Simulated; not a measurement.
# F4V2, r2SCAN: a self-consistent calculation at fixed positions

Program: an electronic-structure code (development build), plane waves with its own PAW datasets. The cell matches entry 1536149 of the Crystallography Open Database, at 1.030 times its volume per atom.

## Input

Lengths are in Å, energies in eV and positions fractional. Keys for the starting density, mixing and convergence are left out.

```yaml
crystal:
  lattice:
    - [4.85056754, 0.0, 0.0]
    - [0.0, 4.85056754, 0.0]
    - [0.0, 0.0, 3.26703852]
  atoms:
    - { symbol: F, position: [0.305, 0.305, 0.0] }
    - { symbol: F, position: [0.195, 0.805, 0.5] }
    - { symbol: F, position: [0.695, 0.695, 0.0] }
    - { symbol: F, position: [0.805, 0.195, 0.5] }
    - { symbol: V, position: [0.0, 0.0, 0.0] }
    - { symbol: V, position: [0.5, 0.5, 0.5] }
kpoints:
  mp_grid: { grid: [4, 4, 6], shift: [0.0, 0.0, 0.5] }
magnetization:
  spin_polarized: false
scf:
  occupations: { method: fermi_dirac }
  lower_state_search: "off"
hamiltonian:
  pseudopotentials: { kind: paw }
  xc: r2scan
basis:
  ecutwfc: 500
```

## Result

- Free energy: -9074.8051 eV per cell, -1512.4675 eV per atom (its zero depends on the PAW datasets)
- Energy extrapolated to zero smearing: -9074.5681 eV per cell
- Valence electrons: 54
- k-points at the start of the run: 18
- Spin: not polarised

Electrons near each atom are the smooth valence density's integral over a sphere (radii in Å: F 0.96, V 1.40). The spheres may overlap, only waves up to 11 Å⁻¹ are summed, and the values aren't ionic charges.

| Atom | Electrons |
|---|---|
| F 1 | 6.76 |
| F 2 | 6.76 |
| F 3 | 6.76 |
| F 4 | 6.76 |
| V 5 | 12.11 |
| V 6 | 12.11 |

Long-wave Fourier components of the smooth valence density, as its integral over the cell times exp(-iG·r), in electrons:

| h k l | d, Å | Re | Im |
|---|---|---|---|
| 1 1 0 | 3.430 | 20.7 | 0.00 |
| 1 -1 0 | 3.430 | 20.7 | 0.00 |
| 0 1 1 | 2.710 | 8.49 | 0.00 |
| 0 1 -1 | 2.710 | 8.49 | 0.00 |
| 1 0 1 | 2.710 | 8.49 | 0.00 |
| 1 0 -1 | 2.710 | 8.49 | 0.00 |
| 0 2 0 | 2.425 | -0.52 | 0.00 |
| 2 0 0 | 2.425 | -0.52 | 0.00 |
| 1 1 1 | 2.366 | -16.5 | 0.00 |
| 1 1 -1 | 2.366 | -16.5 | 0.00 |
| 1 -1 1 | 2.366 | 16.5 | 0.00 |
| 1 -1 -1 | 2.366 | 16.5 | 0.00 |
| 1 2 0 | 2.169 | 10.4 | 0.00 |
| 1 -2 0 | 2.169 | -10.4 | 0.00 |

This state isn't known to be the ground state.
